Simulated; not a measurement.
# RhPr, PBEsol with spin-orbit coupling: a self-consistent calculation at fixed positions

Program: an electronic-structure code (development build), plane waves with its own PAW datasets. The cell is a known structure type with other elements put in, then strained and with its atoms displaced. It was generated, and needn't be a real material.

## Input

Lengths are in Å, energies in eV and positions fractional. Keys for the starting density, mixing and convergence are left out.

```yaml
crystal:
  lattice:
    - [3.482229, -0.002225, 0.00066]
    - [-0.002225, 3.488551, 0.002932]
    - [0.00066, 0.002932, 3.482275]
  atoms:
    - { symbol: Rh, position: [0.591653, 0.483194, 0.471728], spin: 1, spin_axis: [0.00019, 0.00084, 1.0] }
    - { symbol: Pr, position: [0.058162, 0.065799, 0.962498], spin: 2, spin_axis: [0.00019, 0.00084, 1.0] }
kpoints:
  mp_grid: { grid: [5, 5, 5], shift: [0.0, 0.5, 0.0] }
magnetization:
  noncollinear: true
  spin_orbit: true
scf:
  occupations: { method: cold, width: 0.0155 }
hamiltonian:
  pseudopotentials: { kind: paw_fr }
  xc: pbesol
basis:
  ecutwfc: 420
```

## Result

- Free energy: -13189.4743 eV per cell, -6594.7372 eV per atom (its zero depends on the PAW datasets)
- Energy extrapolated to zero smearing: -13189.4743 eV per cell
- Valence electrons: 30
- k-points at the start of the run: 125
- Spin: spinor wavefunctions
- Total spin moment of the cell: about (1.4, 1.0, 0.0) μB

Electrons near each atom are the smooth valence density's integral over a sphere (radii in Å: Rh 1.40, Pr 1.40). The spheres may overlap, only waves up to 11 Å⁻¹ are summed, and the values aren't ionic charges. The spin moments are the program's own, under a smooth weight round each atom that overlaps its neighbours', so an atom can show some of a neighbour's spin and they needn't add up to the total.

| Atom | Electrons | Spin moment (x, y, z), μB |
|---|---|---|
| Rh 1 | 16.27 | -0.15, -0.10, 0.00 |
| Pr 2 | 10.60 | 1.34, 0.98, 0.04 |

Long-wave Fourier components of the smooth valence density, as its integral over the cell times exp(-iG·r), in electrons:

| h k l | d, Å | Re | Im |
|---|---|---|---|
| 0 1 0 | 3.489 | -5.72 | -4.06 |
| 0 0 1 | 3.482 | -5.24 | -0.53 |
| 1 0 0 | 3.482 | -3.73 | 4.14 |
| 0 1 1 | 2.467 | 12.4 | 1.76 |
| 1 -1 0 | 2.466 | 10.8 | -5.37 |
| 1 1 0 | 2.463 | 10.7 | -6.79 |
| 1 0 1 | 2.463 | 12.1 | -3.93 |
| 0 1 -1 | 2.462 | 12.0 | -3.04 |
| 1 0 -1 | 2.462 | 9.70 | -8.28 |
| 1 -1 -1 | 2.013 | -1.90 | 4.59 |
| 1 1 1 | 2.012 | -4.26 | 0.63 |
| 1 -1 1 | 2.012 | -3.44 | 3.92 |
| 1 1 -1 | 2.010 | -4.00 | 1.91 |
| 0 2 0 | 1.744 | 6.05 | 0.07 |

This state isn't known to be the ground state. An open f shell has many self-consistent states, and a run often ends in a higher one.
